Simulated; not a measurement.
# Ba3V2O8, PBE: a self-consistent calculation at fixed positions

Program: an electronic-structure code (development build), plane waves with its own PAW datasets. The cell is strained, with displaced atoms. It was generated, and needn't be a real material.

## Input

Lengths are in Å, energies in eV and positions fractional. Keys for the starting density, mixing and convergence are left out.

```yaml
crystal:
  lattice:
    - [3.02792125, 1.61579738, 7.03561257]
    - [-2.85439669, 1.54267899, 6.9821252]
    - [0.02343989, -3.08937215, 6.99261719]
  atoms:
    - { symbol: Ba, position: [0.00052967, 0.00032507, 0.9824156] }
    - { symbol: Ba, position: [0.8267512, 0.78262412, 0.77526591] }
    - { symbol: Ba, position: [0.18793206, 0.1983321, 0.23003356] }
    - { symbol: V, position: [0.62006905, 0.57171084, 0.58200963] }
    - { symbol: V, position: [0.44240507, 0.39309987, 0.37230844] }
    - { symbol: O, position: [0.66262653, 0.66422545, 0.65773974] }
    - { symbol: O, position: [0.33333928, 0.30916871, 0.35629756] }
    - { symbol: O, position: [0.68730009, 0.25699529, 0.75433009] }
    - { symbol: O, position: [0.73775801, 0.72961958, 0.23284265] }
    - { symbol: O, position: [0.21516387, 0.73833411, 0.71965699] }
    - { symbol: O, position: [0.27576346, 0.72483498, 0.30684566] }
    - { symbol: O, position: [0.76521974, 0.26583577, 0.26108017] }
    - { symbol: O, position: [0.26678792, 0.27414837, 0.7699922] }
kpoints:
  mp_grid: { grid: [4, 4, 4], shift: [0.5, 0.5, 0.0] }
magnetization:
  spin_polarized: false
scf:
  occupations: { method: methfessel_paxton, width: 0.2253 }
  lower_state_search: "off"
hamiltonian:
  pseudopotentials: { kind: paw }
  xc: pbe
basis:
  ecutwfc: 420
```

## Result

- Free energy: -28224.7646 eV per cell, -2171.1357 eV per atom (its zero depends on the PAW datasets)
- Energy extrapolated to zero smearing: -28224.7646 eV per cell
- Valence electrons: 104
- k-points at the start of the run: 32
- Spin: not polarised

Electrons near each atom are the smooth valence density's integral over a sphere (radii in Å: Ba 1.40, V 1.40, O 0.95). The spheres may overlap, only waves up to 11 Å⁻¹ are summed, and the values aren't ionic charges.

| Atom | Electrons |
|---|---|
| Ba 1 | 7.41 |
| Ba 2 | 7.43 |
| Ba 3 | 7.42 |
| V 4 | 16.69 |
| V 5 | 16.15 |
| O 6 | 6.00 |
| O 7 | 6.00 |
| O 8 | 5.97 |
| O 9 | 5.85 |
| O 10 | 5.64 |
| O 11 | 5.76 |
| O 12 | 5.84 |
| O 13 | 5.64 |

Long-wave Fourier components of the smooth valence density, as its integral over the cell times exp(-iG·r), in electrons:

| h k l | d, Å | Re | Im |
|---|---|---|---|
| 1 1 1 | 7.003 | 0.20 | 1.43 |
| 1 0 0 | 4.917 | -13.6 | 2.70 |
| 0 1 0 | 4.776 | -16.4 | -2.13 |
| 0 0 1 | 4.550 | -16.6 | -1.05 |
| 0 1 1 | 4.506 | 7.36 | -0.49 |
| 1 0 1 | 4.475 | 10.1 | 2.80 |
| 1 1 0 | 4.275 | 10.3 | 1.16 |
| 2 1 1 | 3.670 | -19.5 | 2.97 |
| 1 2 1 | 3.569 | -16.7 | -2.21 |
| 2 2 2 | 3.501 | -23.8 | -0.69 |
| 1 1 2 | 3.478 | -18.5 | -2.07 |
| 2 1 2 | 3.213 | 21.1 | -1.28 |
| 1 2 2 | 3.196 | 19.4 | 7.46 |
| 2 2 1 | 3.133 | 18.1 | -2.49 |

This state isn't known to be the ground state.
